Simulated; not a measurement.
# Ce2B4Ru4, PBE: a self-consistent calculation at fixed positions

Program: an electronic-structure code (development build), plane waves with its own PAW datasets. The cell is disordered. It was generated, and needn't be a real material.

## Input

Lengths are in Å, energies in eV and positions fractional. Keys for the starting density, mixing and convergence are left out.

```yaml
crystal:
  lattice:
    - [5.143032, -0.427076, -0.571571]
    - [-1.139172, 6.184378, -1.281882]
    - [-0.28699, 0.067246, 4.853132]
  atoms:
    - { symbol: Ce, position: [0.978179, 0.260002, 0.592894] }
    - { symbol: B, position: [0.036917, 0.751314, 0.074406] }
    - { symbol: B, position: [0.881511, 0.958215, 0.083549] }
    - { symbol: B, position: [0.64251, 0.947776, 0.646296] }
    - { symbol: B, position: [0.66844, 0.127816, 0.082155] }
    - { symbol: Ce, position: [0.306293, 0.517691, 0.227522] }
    - { symbol: Ru, position: [0.290586, 0.806626, 0.774237] }
    - { symbol: Ru, position: [0.74361, 0.448995, 0.02386] }
    - { symbol: Ru, position: [0.789383, 0.661892, 0.643832] }
    - { symbol: Ru, position: [0.366527, 0.026182, 0.316343] }
kpoints:
  mp_grid: { grid: [4, 3, 4], shift: [0.0, 0.0, 0.5] }
magnetization:
  spin_polarized: false
scf:
  occupations: { method: fermi_dirac }
  lower_state_search: "off"
hamiltonian:
  pseudopotentials: { kind: paw }
  xc: pbe
basis:
  ecutwfc: 420
```

## Result

- Free energy: -37287.2631 eV per cell, -3728.7263 eV per atom (its zero depends on the PAW datasets)
- Energy extrapolated to zero smearing: -37287.0802 eV per cell
- Valence electrons: 100
- k-points at the start of the run: 24
- Spin: not polarised

Electrons near each atom are the smooth valence density's integral over a sphere (radii in Å: Ce 1.40, B 1.15, Ru 1.40). The spheres may overlap, only waves up to 11 Å⁻¹ are summed, and the values aren't ionic charges.

| Atom | Electrons |
|---|---|
| Ce 1 | 9.56 |
| B 2 | 3.38 |
| B 3 | 2.87 |
| B 4 | 3.01 |
| B 5 | 3.08 |
| Ce 6 | 9.65 |
| Ru 7 | 15.34 |
| Ru 8 | 15.49 |
| Ru 9 | 15.40 |
| Ru 10 | 15.31 |

Long-wave Fourier components of the smooth valence density, as its integral over the cell times exp(-iG·r), in electrons:

| h k l | d, Å | Re | Im |
|---|---|---|---|
| 0 1 0 | 6.082 | -5.30 | 12.3 |
| 1 0 0 | 4.926 | -2.81 | 1.63 |
| 0 0 1 | 4.670 | 0.41 | 4.15 |
| 1 -1 0 | 4.465 | -15.3 | -16.9 |
| 0 1 -1 | 4.185 | 6.58 | 2.50 |
| 1 0 -1 | 3.836 | 7.84 | -4.29 |
| 1 1 0 | 3.403 | -2.61 | -21.2 |
| 0 1 1 | 3.358 | -24.9 | -5.33 |
| 1 -1 -1 | 3.284 | -4.13 | -5.86 |
| 1 1 -1 | 3.206 | 6.63 | -1.38 |
| 1 -1 1 | 3.173 | -7.35 | -7.49 |
| 1 0 1 | 3.069 | -9.60 | 13.2 |
| 0 2 0 | 3.041 | 6.12 | -0.07 |
| 1 -2 0 | 2.972 | -17.9 | 1.24 |

This state isn't known to be the ground state.
